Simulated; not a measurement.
# FeCl2, PBE +U with spin-orbit coupling: a self-consistent calculation at fixed positions

Program: an electronic-structure code (development build), plane waves with its own PAW datasets. The cell matches entry 9016726 of the Crystallography Open Database, at 1.042 times its volume per atom.

## Input

Lengths are in Å, energies in eV and positions fractional. Keys for the starting density, mixing and convergence are left out.

```yaml
crystal:
  lattice:
    - [3.638849, 0.0, 0.0]
    - [-1.819425, 3.151341, 0.0]
    - [0.0, -2.10089, 5.83324]
  atoms:
    - { symbol: Fe, position: [0.0, 0.0, 0.0] }
    - { symbol: Cl, position: [0.58673, 0.17347, 0.7602] }
    - { symbol: Cl, position: [0.41327, 0.82653, 0.2398] }
kpoints:
  mp_grid: { grid: [6, 6, 3], shift: [0.0, 0.5, 0.0] }
magnetization:
  noncollinear: true
  spin_orbit: true
scf:
  occupations: { method: fermi_dirac, width: 0.0316 }
hamiltonian:
  pseudopotentials: { kind: paw_fr }
  xc: pbe
  hubbard:
    projectors: all-electron-ortho-atomic
    sites: [{ species: Fe, l: d, u_eff: 3.6 }]
basis:
  ecutwfc: 420
```

## Result

- Free energy: -6638.9828 eV per cell, -2212.9943 eV per atom (its zero depends on the PAW datasets)
- Energy extrapolated to zero smearing: -6638.9828 eV per cell
- Valence electrons: 30
- k-points at the start of the run: 33
- Spin: spinor wavefunctions, with every site's spin moment under 0.01 μB

Electrons near each atom are the smooth valence density's integral over a sphere (radii in Å: Fe 1.40, Cl 1.28). The spheres may overlap, only waves up to 11 Å⁻¹ are summed, and the values aren't ionic charges.

| Atom | Electrons |
|---|---|
| Fe 1 | 15.12 |
| Cl 2 | 6.19 |
| Cl 3 | 6.19 |

Eigenvalues of the Hubbard occupation matrices (spin and orbital together):

- Fe 1 3d: 0.16 0.16 0.16 0.16 0.99 0.99 0.99 0.99 0.99 0.99

Long-wave Fourier components of the smooth valence density, as its integral over the cell times exp(-iG·r), in electrons:

| h k l | d, Å | Re | Im |
|---|---|---|---|
| 0 0 1 | 5.833 | 15.1 | 0.00 |
| 0 1 -1 | 3.102 | 5.32 | 0.00 |
| 1 0 0 | 3.102 | 5.32 | 0.00 |
| 1 -1 0 | 3.102 | 5.32 | 0.00 |
| 0 1 0 | 2.965 | 14.4 | 0.00 |
| 1 -1 1 | 2.965 | 14.4 | 0.00 |
| 1 0 -1 | 2.965 | 14.4 | 0.00 |
| 0 0 2 | 2.917 | 4.59 | 0.00 |
| 1 -1 -1 | 2.557 | 7.20 | 0.00 |
| 0 1 -2 | 2.557 | 7.20 | 0.00 |
| 1 0 1 | 2.557 | 7.20 | 0.00 |
| 0 1 1 | 2.342 | 13.6 | 0.00 |
| 1 -1 2 | 2.342 | 13.6 | 0.00 |
| 1 0 -2 | 2.342 | 13.6 | 0.00 |

A later search on this cell and these settings reached a state 649 meV per atom lower, so the state above isn't the ground state.
